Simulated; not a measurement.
# F6TiRb2N, PBE: a self-consistent calculation at fixed positions

Program: an electronic-structure code (development build), plane waves with its own PAW datasets. The cell is a known structure type with other elements put in, then strained and with its atoms displaced. It was generated, and needn't be a real material.

## Input

Lengths are in Å, energies in eV and positions fractional. Keys for the starting density, mixing and convergence are left out.

```yaml
crystal:
  lattice:
    - [0.029463, 4.370222, 4.312825]
    - [4.362696, 0.049509, 4.292779]
    - [4.401741, 4.389221, 0.010464]
  atoms:
    - { symbol: F, position: [0.772171, 0.22996, 0.213071] }
    - { symbol: F, position: [0.219741, 0.772996, 0.217828] }
    - { symbol: F, position: [0.21092, 0.808463, 0.763045] }
    - { symbol: F, position: [0.764429, 0.210065, 0.809012] }
    - { symbol: F, position: [0.204798, 0.221729, 0.817988] }
    - { symbol: F, position: [0.811435, 0.763469, 0.23113] }
    - { symbol: Ti, position: [0.980023, 0.011841, 0.984749] }
    - { symbol: Rb, position: [0.264381, 0.266078, 0.2511] }
    - { symbol: Rb, position: [0.749848, 0.764694, 0.740931] }
    - { symbol: "N", position: [0.510294, 0.508432, 0.495326] }
kpoints:
  mp_grid: { grid: [4, 4, 4], shift: [0.0, 0.0, 0.5] }
magnetization:
  spin_polarized: false
scf:
  occupations: { method: fermi_dirac, width: 0.0409 }
  lower_state_search: "off"
hamiltonian:
  pseudopotentials: { kind: paw }
  xc: pbe
basis:
  ecutwfc: 420
```

## Result

- Free energy: -14272.1869 eV per cell, -1427.2187 eV per atom (its zero depends on the PAW datasets)
- Energy extrapolated to zero smearing: -14272.1286 eV per cell
- Valence electrons: 77
- k-points at the start of the run: 32
- Spin: not polarised

Electrons near each atom are the smooth valence density's integral over a sphere (radii in Å: F 0.96, Ti 1.40, Rb 1.40, N 1.02). The spheres may overlap, only waves up to 11 Å⁻¹ are summed, and the values aren't ionic charges.

| Atom | Electrons |
|---|---|
| F 1 | 6.69 |
| F 2 | 6.67 |
| F 3 | 6.71 |
| F 4 | 6.78 |
| F 5 | 6.70 |
| F 6 | 6.72 |
| Ti 7 | 12.71 |
| Rb 8 | 7.45 |
| Rb 9 | 7.44 |
| N 10 | 4.08 |

Long-wave Fourier components of the smooth valence density, as its integral over the cell times exp(-iG·r), in electrons:

| h k l | d, Å | Re | Im |
|---|---|---|---|
| 1 1 1 | 5.045 | 14.3 | 1.12 |
| 0 0 1 | 5.029 | 13.8 | -0.07 |
| 1 0 0 | 5.000 | 13.0 | 1.35 |
| 0 1 0 | 4.969 | 12.4 | -0.58 |
| 0 1 1 | 4.367 | 14.4 | -0.27 |
| 1 0 1 | 4.354 | 14.2 | 1.44 |
| 1 1 0 | 4.298 | 15.0 | 2.13 |
| 1 1 2 | 3.108 | 9.52 | -2.93 |
| 2 1 1 | 3.070 | 9.99 | 2.03 |
| 1 0 -1 | 3.067 | 10.4 | 0.07 |
| 1 2 1 | 3.060 | 9.46 | 1.37 |
| 1 -1 0 | 3.060 | 9.30 | -0.94 |
| 0 1 -1 | 3.048 | 9.92 | -8.03 |
| 1 2 2 | 2.640 | 0.55 | 1.59 |

This state isn't known to be the ground state.
